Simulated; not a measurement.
# SnF6, r2SCAN: a self-consistent calculation at fixed positions

Program: an electronic-structure code (development build), plane waves with its own PAW datasets. The system is an isolated atom, molecule or cluster in a periodic box.

## Input

Lengths are in Å, energies in eV and positions fractional. Keys for the starting density, mixing and convergence are left out.

```yaml
crystal:
  lattice:
    - [15.040802, 0.0, 0.0]
    - [0.0, 15.040802, 0.0]
    - [0.0, 0.0, 15.040802]
  atoms:
    - { symbol: Sn, position: [0.5, 0.5, 0.5] }
    - { symbol: F, position: [0.628380513, 0.5, 0.5] }
    - { symbol: F, position: [0.5, 0.628380513, 0.5] }
    - { symbol: F, position: [0.371619487, 0.5, 0.5] }
    - { symbol: F, position: [0.5, 0.371619487, 0.5] }
    - { symbol: F, position: [0.5, 0.5, 0.628380513] }
    - { symbol: F, position: [0.5, 0.5, 0.371619487] }
kpoints:
  mp_grid: { grid: [1, 1, 1], shift: [0.0, 0.0, 0.0] }
magnetization:
  spin_polarized: false
scf:
  occupations: { method: fermi_dirac, width: 0.0102 }
  lower_state_search: "off"
hamiltonian:
  pseudopotentials: { kind: paw }
  xc: r2scan
basis:
  ecutwfc: 500
```

## Result

- Free energy: -10889.4136 eV per cell, -1555.6305 eV per atom (its zero depends on the PAW datasets)
- Energy extrapolated to zero smearing: -10889.3941 eV per cell
- Valence electrons: 56
- k-points at the start of the run: 1
- Spin: not polarised

Electrons near each atom are the smooth valence density's integral over a sphere (radii in Å: Sn 1.40, F 0.96). The spheres may overlap, only waves up to 11 Å⁻¹ are summed, and the values aren't ionic charges.

| Atom | Electrons |
|---|---|
| Sn 1 | 13.24 |
| F 2 | 6.62 |
| F 3 | 6.62 |
| F 4 | 6.62 |
| F 5 | 6.62 |
| F 6 | 6.62 |
| F 7 | 6.62 |

Long-wave Fourier components of the smooth valence density, as its integral over the cell times exp(-iG·r), in electrons:

| h k l | d, Å | Re | Im |
|---|---|---|---|
| 0 0 1 | 15.041 | -50.8 | 0.00 |
| 0 1 0 | 15.041 | -50.8 | 0.00 |
| 1 0 0 | 15.041 | -50.8 | 0.00 |
| 0 1 1 | 10.636 | 45.8 | 0.00 |
| 0 1 -1 | 10.636 | 45.8 | 0.00 |
| 1 0 1 | 10.636 | 45.8 | 0.00 |
| 1 0 -1 | 10.636 | 45.8 | 0.00 |
| 1 1 0 | 10.636 | 45.8 | 0.00 |
| 1 -1 0 | 10.636 | 45.8 | 0.00 |
| 1 1 1 | 8.684 | -40.8 | 0.00 |
| 1 1 -1 | 8.684 | -40.8 | 0.00 |
| 1 -1 1 | 8.684 | -40.8 | 0.00 |
| 1 -1 -1 | 8.684 | -40.8 | 0.00 |
| 0 0 2 | 7.520 | 38.6 | 0.00 |

This state isn't known to be the ground state.
